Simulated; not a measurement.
# O6Cs6Cu6, PBE: a self-consistent calculation at fixed positions

Program: an electronic-structure code (development build), plane waves with its own PAW datasets. The cell is a slab in vacuum. It was generated, and needn't be a real material.

## Input

Lengths are in Å, energies in eV and positions fractional. Keys for the starting density, mixing and convergence are left out.

```yaml
crystal:
  lattice:
    - [5.923041, 0.0, 0.0]
    - [-0.000542, -5.107066, 0.0]
    - [0.0, 0.0, 32.36047619]
  atoms:
    - { symbol: O, position: [0.243144, 0.735596, 0.29887983] }
    - { symbol: O, position: [0.743109, 0.747902, 0.45714053] }
    - { symbol: O, position: [0.27841, 0.764287, 0.61707395] }
    - { symbol: O, position: [0.265921, 0.253877, 0.38429379] }
    - { symbol: O, position: [0.721134, 0.248955, 0.53713097] }
    - { symbol: O, position: [0.249285, 0.265714, 0.70447262] }
    - { symbol: Cs, position: [0.749525, 0.735054, 0.28841403] }
    - { symbol: Cs, position: [0.226315, 0.746304, 0.44413296] }
    - { symbol: Cs, position: [0.765505, 0.732477, 0.60146783] }
    - { symbol: Cs, position: [0.734554, 0.262536, 0.39522563] }
    - { symbol: Cs, position: [0.267184, 0.279625, 0.55638519] }
    - { symbol: Cs, position: [0.745256, 0.24235, 0.71158597] }
    - { symbol: Cu, position: [0.252967, 0.971765, 0.3437174] }
    - { symbol: Cu, position: [0.74762, 0.038918, 0.5019532] }
    - { symbol: Cu, position: [0.266419, 0.010666, 0.65691591] }
    - { symbol: Cu, position: [0.265573, 0.518643, 0.33703739] }
    - { symbol: Cu, position: [0.769995, 0.498359, 0.49834011] }
    - { symbol: Cu, position: [0.239649, 0.456333, 0.65832566] }
kpoints:
  mp_grid: { grid: [3, 4, 1], shift: [0.5, 0.5, 0.0] }
magnetization:
  spin_polarized: false
scf:
  occupations: { method: fermi_dirac }
hamiltonian:
  pseudopotentials: { kind: paw }
  xc: pbe
basis:
  ecutwfc: 420
```

## Result

- Free energy: -77179.0110 eV per cell, -4287.7228 eV per atom (its zero depends on the PAW datasets)
- Energy extrapolated to zero smearing: -77179.0042 eV per cell
- Valence electrons: 204
- k-points at the start of the run: 6
- Spin: not polarised

Electrons near each atom are the smooth valence density's integral over a sphere (radii in Å: O 0.95, Cs 1.40, Cu 1.40). The spheres may overlap, only waves up to 11 Å⁻¹ are summed, and the values aren't ionic charges.

| Atom | Electrons |
|---|---|
| O 1 | 5.71 |
| O 2 | 5.57 |
| O 3 | 5.59 |
| O 4 | 5.55 |
| O 5 | 5.87 |
| O 6 | 5.58 |
| Cs 7 | 6.70 |
| Cs 8 | 6.70 |
| Cs 9 | 6.70 |
| Cs 10 | 6.70 |
| Cs 11 | 6.72 |
| Cs 12 | 6.69 |
| Cu 13 | 18.83 |
| Cu 14 | 19.71 |
| Cu 15 | 18.95 |
| Cu 16 | 19.35 |
| Cu 17 | 19.17 |
| Cu 18 | 18.95 |

Long-wave Fourier components of the smooth valence density, as its integral over the cell times exp(-iG·r), in electrons:

| h k l | d, Å | Re | Im |
|---|---|---|---|
| 0 0 1 | 32.361 | -138 | -0.48 |
| 0 0 2 | 16.180 | 11.2 | 0.20 |
| 0 0 3 | 10.787 | 52.5 | 0.77 |
| 0 0 4 | 8.090 | -14.6 | -1.25 |
| 0 0 5 | 6.472 | -56.1 | 0.09 |
| 1 0 0 | 5.923 | -3.29 | -34.1 |
| 1 0 1 | 5.826 | 1.75 | 3.12 |
| 1 0 -1 | 5.826 | 1.50 | 2.10 |
| 1 0 2 | 5.562 | 1.40 | 64.2 |
| 1 0 -2 | 5.562 | 2.56 | 64.8 |
| 0 0 6 | 5.393 | 82.4 | 1.93 |
| 1 0 3 | 5.192 | -3.40 | -108 |
| 1 0 -3 | 5.192 | -5.80 | -106 |
| 0 1 0 | 5.107 | -3.42 | -5.05 |

This state isn't known to be the ground state.
